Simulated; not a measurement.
# ScSi, PBE: a self-consistent calculation at fixed positions

Program: an electronic-structure code (development build), plane waves with its own PAW datasets. The cell is a crystal's, with a point defect. It was generated, and needn't be a real material.

## Input

Lengths are in Å, energies in eV and positions fractional. Keys for the starting density, mixing and convergence are left out.

```yaml
crystal:
  lattice:
    - [3.277017, 0.011897, -0.028709]
    - [0.011897, 3.241918, 0.025318]
    - [-0.028709, 0.025318, 3.282552]
  atoms:
    - { symbol: Sc, position: [0.482874, 0.517094, 0.519091] }
    - { symbol: Si, position: [0.003804, 0.033468, 0.024467] }
kpoints:
  mp_grid: { grid: [6, 6, 6], shift: [0.5, 0.5, 0.0] }
magnetization:
  spin_polarized: false
scf:
  occupations: { method: fermi_dirac }
  lower_state_search: "off"
hamiltonian:
  pseudopotentials: { kind: paw }
  xc: pbe
basis:
  ecutwfc: 420
```

## Result

- Free energy: -2772.4302 eV per cell, -1386.2151 eV per atom (its zero depends on the PAW datasets)
- Energy extrapolated to zero smearing: -2772.3921 eV per cell
- Valence electrons: 15
- k-points at the start of the run: 108
- Spin: not polarised

Electrons near each atom are the smooth valence density's integral over a sphere (radii in Å: Sc 1.40, Si 1.40). The spheres may overlap, only waves up to 11 Å⁻¹ are summed, and the values aren't ionic charges.

| Atom | Electrons |
|---|---|
| Sc 1 | 9.72 |
| Si 2 | 3.33 |

Long-wave Fourier components of the smooth valence density, as its integral over the cell times exp(-iG·r), in electrons:

| h k l | d, Å | Re | Im |
|---|---|---|---|
| 0 0 1 | 3.282 | -5.40 | 0.60 |
| 1 0 0 | 3.277 | -5.39 | -0.78 |
| 0 1 0 | 3.242 | -5.40 | 0.43 |
| 1 0 -1 | 2.339 | 5.17 | 1.16 |
| 0 1 1 | 2.325 | 5.09 | -1.23 |
| 1 1 0 | 2.313 | 5.19 | -0.08 |
| 1 0 1 | 2.299 | 5.11 | -0.11 |
| 1 -1 0 | 2.296 | 5.01 | 1.08 |
| 0 1 -1 | 2.288 | 5.09 | 0.04 |
| 1 -1 -1 | 1.902 | -3.69 | -1.28 |
| 1 1 -1 | 1.892 | -3.87 | -0.44 |
| 1 1 1 | 1.890 | -3.86 | 0.50 |
| 1 -1 1 | 1.861 | -3.84 | -0.36 |
| 0 0 2 | 1.641 | 2.72 | -0.66 |

This state isn't known to be the ground state.
